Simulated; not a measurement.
# Sb4Ag2Ce2, a composed functional: a self-consistent calculation at fixed positions

Program: an electronic-structure code (development build), plane waves with its own PAW datasets. The cell matches entry 1509191 of the Crystallography Open Database, at 0.984 times its volume per atom.

## Input

Lengths are in Å, energies in eV and positions fractional. Keys for the starting density, mixing and convergence are left out.

```yaml
crystal:
  lattice:
    - [4.340094, 0.0, 0.0]
    - [0.0, 4.340094, 0.0]
    - [0.0, 0.0, 10.66302]
  atoms:
    - { symbol: Sb, position: [0.75, 0.25, 0.0] }
    - { symbol: Sb, position: [0.25, 0.75, 0.0] }
    - { symbol: Ag, position: [0.75, 0.25, 0.5] }
    - { symbol: Ag, position: [0.25, 0.75, 0.5] }
    - { symbol: Sb, position: [0.25, 0.25, 0.67363] }
    - { symbol: Sb, position: [0.75, 0.75, 0.32637] }
    - { symbol: Ce, position: [0.25, 0.25, 0.23788] }
    - { symbol: Ce, position: [0.75, 0.75, 0.76212] }
kpoints:
  mp_grid: { grid: [4, 4, 2], shift: [0.5, 0.5, 0.5] }
magnetization:
  spin_polarized: false
scf:
  occupations: { method: fermi_dirac }
  lower_state_search: "off"
hamiltonian:
  pseudopotentials: { kind: paw }
  xc: { exchange: { rpw86: 0.48, rpbe: 0.52 }, correlation: pbe }
basis:
  ecutwfc: 420
```

## Result

- Free energy: -54508.0914 eV per cell, -6813.5114 eV per atom (its zero depends on the PAW datasets)
- Energy extrapolated to zero smearing: -54507.8738 eV per cell
- Valence electrons: 122
- k-points at the start of the run: 3
- Spin: not polarised

Electrons near each atom are the smooth valence density's integral over a sphere (radii in Å: Sb 1.40, Ag 1.40, Ce 1.40). The spheres may overlap, only waves up to 11 Å⁻¹ are summed, and the values aren't ionic charges.

| Atom | Electrons |
|---|---|
| Sb 1 | 13.14 |
| Sb 2 | 13.14 |
| Ag 3 | 18.12 |
| Ag 4 | 18.12 |
| Sb 5 | 13.26 |
| Sb 6 | 13.26 |
| Ce 7 | 9.33 |
| Ce 8 | 9.33 |

Long-wave Fourier components of the smooth valence density, as its integral over the cell times exp(-iG·r), in electrons:

| h k l | d, Å | Re | Im |
|---|---|---|---|
| 0 0 1 | 10.663 | -19.6 | 0.00 |
| 0 0 2 | 5.332 | 26.6 | 0.00 |
| 0 1 1 | 4.020 | 5.94 | 0.00 |
| 0 1 -1 | 4.020 | -5.94 | 0.00 |
| 1 0 1 | 4.020 | 5.94 | 0.00 |
| 1 0 -1 | 4.020 | -5.94 | 0.00 |
| 0 0 3 | 3.554 | 9.33 | 0.00 |
| 0 1 2 | 3.366 | -17.6 | 0.00 |
| 0 1 -2 | 3.366 | 17.6 | 0.00 |
| 1 0 2 | 3.366 | -17.6 | 0.00 |
| 1 0 -2 | 3.366 | 17.6 | 0.00 |
| 1 1 0 | 3.069 | 16.4 | 0.00 |
| 1 -1 0 | 3.069 | -16.4 | 0.00 |
| 1 1 1 | 2.949 | -0.02 | 0.00 |

This state isn't known to be the ground state.
